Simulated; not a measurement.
# CH4, r2SCAN: a self-consistent calculation at fixed positions

Program: an electronic-structure code (development build), plane waves with its own PAW datasets. The system is an isolated atom, molecule or cluster in a periodic box.

## Input

Lengths are in Å, energies in eV and positions fractional. Keys for the starting density, mixing and convergence are left out.

```yaml
crystal:
  lattice:
    - [9.663124, 0.0, 0.0]
    - [0.0, 9.702066, 0.0]
    - [0.0, 0.0, 9.734073]
  atoms:
    - { symbol: C, position: [0.515199755, 0.509461795, 0.510420593] }
    - { symbol: H, position: [0.418403438, 0.479552713, 0.545549462] }
    - { symbol: H, position: [0.507254224, 0.550912742, 0.41535381] }
    - { symbol: H, position: [0.561315465, 0.583275958, 0.58464619] }
    - { symbol: H, position: [0.581596562, 0.416724042, 0.505380368] }
kpoints:
  mp_grid: { grid: [1, 1, 1], shift: [0.0, 0.0, 0.0] }
magnetization:
  spin_polarized: false
scf:
  occupations: { method: fixed }
  lower_state_search: "off"
hamiltonian:
  pseudopotentials: { kind: paw }
  xc: r2scan
basis:
  ecutwfc: 500
```

## Result

- Free energy: -316.5231 eV per cell, -63.3046 eV per atom (its zero depends on the PAW datasets)
- Valence electrons: 8
- k-points at the start of the run: 1
- Spin: not polarised

Electrons near each atom are the smooth valence density's integral over a sphere (radii in Å: C 1.06, H 0.66). The spheres may overlap, only waves up to 11 Å⁻¹ are summed, and the values aren't ionic charges.

| Atom | Electrons |
|---|---|
| C 1 | 4.72 |
| H 2 | 0.95 |
| H 3 | 0.98 |
| H 4 | 0.85 |
| H 5 | 0.86 |

Long-wave Fourier components of the smooth valence density, as its integral over the cell times exp(-iG·r), in electrons:

| h k l | d, Å | Re | Im |
|---|---|---|---|
| 0 0 1 | 9.734 | -7.34 | 0.55 |
| 0 1 0 | 9.702 | -7.33 | 0.41 |
| 1 0 0 | 9.663 | -7.31 | 0.77 |
| 0 1 1 | 6.872 | 6.69 | -0.79 |
| 0 1 -1 | 6.872 | 6.79 | 0.18 |
| 1 0 1 | 6.858 | 6.65 | -1.16 |
| 1 0 -1 | 6.858 | 6.78 | -0.24 |
| 1 1 0 | 6.847 | 6.68 | -1.06 |
| 1 -1 0 | 6.847 | 6.75 | -0.22 |
| 1 1 1 | 5.600 | -6.08 | 1.23 |
| 1 1 -1 | 5.600 | -6.24 | 0.57 |
| 1 -1 1 | 5.600 | -6.19 | 0.74 |
| 1 -1 -1 | 5.600 | -6.19 | -0.22 |
| 0 0 2 | 4.867 | 5.69 | -0.93 |

This state isn't known to be the ground state.
